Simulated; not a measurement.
# F6VHf, r2SCAN: a self-consistent calculation at fixed positions

Program: an electronic-structure code (development build), plane waves with its own PAW datasets. The cell matches entry 1532184 of the Crystallography Open Database, at 1.032 times its volume per atom.

## Input

Lengths are in Å, energies in eV and positions fractional. Keys for the starting density, mixing and convergence are left out.

```yaml
crystal:
  lattice:
    - [0.0, 4.063709, 4.063709]
    - [4.063709, 0.0, 4.063709]
    - [4.063709, 4.063709, 0.0]
  atoms:
    - { symbol: F, position: [0.24491, 0.24491, 0.75509] }
    - { symbol: F, position: [0.75509, 0.75509, 0.24491] }
    - { symbol: F, position: [0.75509, 0.24491, 0.24491] }
    - { symbol: F, position: [0.24491, 0.75509, 0.75509] }
    - { symbol: F, position: [0.24491, 0.75509, 0.24491] }
    - { symbol: F, position: [0.75509, 0.24491, 0.75509] }
    - { symbol: V, position: [0.5, 0.5, 0.5] }
    - { symbol: Hf, position: [0.0, 0.0, 0.0] }
kpoints:
  mp_grid: { grid: [4, 4, 4], shift: [0.0, 0.0, 0.0] }
magnetization:
  spin_polarized: false
scf:
  occupations: { method: fermi_dirac, width: 0.054 }
  lower_state_search: "off"
hamiltonian:
  pseudopotentials: { kind: paw }
  xc: r2scan
basis:
  ecutwfc: 500
```

## Result

- Free energy: -23517.9646 eV per cell, -2939.7456 eV per atom (its zero depends on the PAW datasets)
- Energy extrapolated to zero smearing: -23517.8856 eV per cell
- Valence electrons: 81
- k-points at the start of the run: 8
- Spin: not polarised

Electrons near each atom are the smooth valence density's integral over a sphere (radii in Å: F 0.96, V 1.40, Hf 1.40). The spheres may overlap, only waves up to 11 Å⁻¹ are summed, and the values aren't ionic charges.

| Atom | Electrons |
|---|---|
| F 1 | 6.79 |
| F 2 | 6.79 |
| F 3 | 6.79 |
| F 4 | 6.79 |
| F 5 | 6.79 |
| F 6 | 6.79 |
| V 7 | 12.15 |
| Hf 8 | 24.55 |

Long-wave Fourier components of the smooth valence density, as its integral over the cell times exp(-iG·r), in electrons:

| h k l | d, Å | Re | Im |
|---|---|---|---|
| 0 0 1 | 4.692 | 12.1 | 0.00 |
| 0 1 0 | 4.692 | 12.1 | 0.00 |
| 1 0 0 | 4.692 | 12.1 | 0.00 |
| 1 1 1 | 4.692 | 12.1 | 0.00 |
| 0 1 1 | 4.064 | 42.3 | 0.00 |
| 1 0 1 | 4.064 | 42.3 | 0.00 |
| 1 1 0 | 4.064 | 42.3 | 0.00 |
| 0 1 -1 | 2.873 | 14.2 | 0.00 |
| 1 0 -1 | 2.873 | 14.2 | 0.00 |
| 1 1 2 | 2.873 | 14.2 | 0.00 |
| 1 2 1 | 2.873 | 14.2 | 0.00 |
| 1 -1 0 | 2.873 | 14.2 | 0.00 |
| 2 1 1 | 2.873 | 14.2 | 0.00 |
| 0 1 2 | 2.450 | 7.52 | 0.00 |

This state isn't known to be the ground state.
